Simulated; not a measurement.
# Ca4H8, PBE: a self-consistent calculation at fixed positions

Program: an electronic-structure code (development build), plane waves with its own PAW datasets. The cell is disordered. It was generated, and needn't be a real material.

## Input

Lengths are in Å, energies in eV and positions fractional. Keys for the starting density, mixing and convergence are left out.

```yaml
crystal:
  lattice:
    - [6.480739, 0.136665, 0.849503]
    - [0.421909, 4.720391, -1.774947]
    - [-0.66253, 0.706142, 5.006465]
  atoms:
    - { symbol: Ca, position: [0.341721, 0.252881, 0.367548] }
    - { symbol: Ca, position: [0.795402, 0.617951, 0.41915] }
    - { symbol: Ca, position: [0.092125, 0.007226, 0.826915] }
    - { symbol: Ca, position: [0.485035, 0.62002, 0.936969] }
    - { symbol: H, position: [0.376577, 0.726163, 0.529897] }
    - { symbol: H, position: [0.034965, 0.707103, 0.109206] }
    - { symbol: H, position: [0.87059, 0.545771, 0.863958] }
    - { symbol: H, position: [0.902872, 0.263821, 0.596758] }
    - { symbol: H, position: [0.673168, 0.054887, 0.384039] }
    - { symbol: H, position: [0.14828, 0.662886, 0.377366] }
    - { symbol: H, position: [0.653191, 0.27265, 0.60099] }
    - { symbol: H, position: [0.207306, 0.825645, 0.216375] }
kpoints:
  mp_grid: { grid: [3, 4, 4], shift: [0.5, 0.5, 0.0] }
magnetization:
  spin_polarized: false
scf:
  occupations: { method: fermi_dirac, width: 0.0294 }
  lower_state_search: "off"
hamiltonian:
  pseudopotentials: { kind: paw }
  xc: pbe
basis:
  ecutwfc: 420
```

## Result

- Free energy: -7390.5441 eV per cell, -615.8787 eV per atom (its zero depends on the PAW datasets)
- Energy extrapolated to zero smearing: -7390.5411 eV per cell
- Valence electrons: 48
- k-points at the start of the run: 24
- Spin: not polarised

Electrons near each atom are the smooth valence density's integral over a sphere (radii in Å: Ca 1.40, H 0.66). The spheres may overlap, only waves up to 11 Å⁻¹ are summed, and the values aren't ionic charges.

| Atom | Electrons |
|---|---|
| Ca 1 | 8.52 |
| Ca 2 | 8.50 |
| Ca 3 | 8.46 |
| Ca 4 | 8.49 |
| H 5 | 0.60 |
| H 6 | 0.54 |
| H 7 | 0.55 |
| H 8 | 0.60 |
| H 9 | 0.59 |
| H 10 | 0.62 |
| H 11 | 0.60 |
| H 12 | 0.62 |

Long-wave Fourier components of the smooth valence density, as the integral over the cell of the density times exp(-iG·r), in electrons:

| h k l | d, Å | Re | Im |
|---|---|---|---|
| 1 0 0 | 6.526 | -2.16 | -4.10 |
| 0 0 1 | 4.967 | -3.57 | -0.41 |
| 0 1 0 | 4.921 | -4.34 | 3.78 |
| 1 1 0 | 4.045 | 1.37 | -6.95 |
| 1 0 1 | 3.981 | -0.88 | -0.76 |
| 0 1 -1 | 3.975 | 4.77 | 0.64 |
| 1 0 -1 | 3.924 | -2.12 | -8.40 |
| 1 -1 0 | 3.823 | 14.3 | -8.73 |
| 1 1 -1 | 3.449 | 5.32 | -17.1 |
| 1 -1 1 | 3.343 | -2.19 | 9.25 |
| 2 0 0 | 3.263 | 0.36 | 3.81 |
| 0 1 1 | 3.157 | 0.63 | 9.45 |
| 1 1 1 | 2.896 | 18.0 | 6.71 |
| 2 1 0 | 2.796 | 2.99 | -6.08 |

This state isn't known to be the ground state.
